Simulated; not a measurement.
# Ba2Cu2S4, BLYP: a self-consistent calculation at fixed positions

Program: an electronic-structure code (development build), plane waves with its own PAW datasets. The cell is a known structure type with other elements put in, at an estimated volume. It was generated, and needn't be a real material.

## Input

Lengths are in Å, energies in eV and positions fractional. Keys for the starting density, mixing and convergence are left out.

```yaml
crystal:
  lattice:
    - [4.55456697, 0.0, 0.0]
    - [0.0, 8.90097568, 0.0]
    - [-0.03416159, 0.0, 4.55144942]
  atoms:
    - { symbol: Ba, position: [0.75, 0.1976, 0.75] }
    - { symbol: Ba, position: [0.25, 0.8024, 0.25] }
    - { symbol: Cu, position: [0.75, 0.5938, 0.75] }
    - { symbol: Cu, position: [0.25, 0.4062, 0.25] }
    - { symbol: S, position: [0.75, 0.849, 0.75] }
    - { symbol: S, position: [0.25, 0.151, 0.25] }
    - { symbol: S, position: [0.75, 0.5, 0.25] }
    - { symbol: S, position: [0.25, 0.5, 0.75] }
kpoints:
  mp_grid: { grid: [4, 2, 4], shift: [0.0, 0.0, 0.0] }
magnetization:
  spin_polarized: false
scf:
  occupations: { method: fermi_dirac }
  lower_state_search: "off"
hamiltonian:
  pseudopotentials: { kind: paw }
  xc: blyp
total_charge: 2
basis:
  ecutwfc: 420
```

## Result

- Free energy: -28857.2881 eV per cell, -3607.1610 eV per atom (its zero depends on the PAW datasets)
- Energy extrapolated to zero smearing: -28857.1507 eV per cell
- Valence electrons: 80
- k-points at the start of the run: 20
- Spin: not polarised

Electrons near each atom are the smooth valence density's integral over a sphere (radii in Å: Ba 1.40, Cu 1.40, S 1.32). The spheres may overlap, only waves up to 11 Å⁻¹ are summed, and the values aren't ionic charges.

| Atom | Electrons |
|---|---|
| Ba 1 | 7.28 |
| Ba 2 | 7.28 |
| Cu 3 | 18.53 |
| Cu 4 | 18.53 |
| S 5 | 5.17 |
| S 6 | 5.17 |
| S 7 | 5.19 |
| S 8 | 5.19 |

Long-wave Fourier components of the smooth valence density, as its integral over the cell times exp(-iG·r), in electrons:

| h k l | d, Å | Re | Im |
|---|---|---|---|
| 0 1 0 | 8.901 | -29.3 | 0.00 |
| 0 2 0 | 4.450 | 8.87 | 0.00 |
| 1 1 0 | 4.054 | -14.3 | 0.00 |
| 1 -1 0 | 4.054 | 14.3 | 0.00 |
| 0 1 1 | 4.052 | -14.3 | 0.00 |
| 0 1 -1 | 4.052 | 14.3 | 0.00 |
| 1 0 -1 | 3.232 | 37.7 | 0.00 |
| 1 0 1 | 3.207 | -37.5 | 0.00 |
| 1 2 0 | 3.183 | 26.6 | 0.00 |
| 1 -2 0 | 3.183 | -26.6 | 0.00 |
| 0 2 1 | 3.182 | 26.6 | 0.00 |
| 0 2 -1 | 3.182 | -26.6 | 0.00 |
| 1 1 -1 | 3.038 | -13.5 | 0.00 |
| 1 -1 -1 | 3.038 | -13.5 | 0.00 |

This state isn't known to be the ground state.
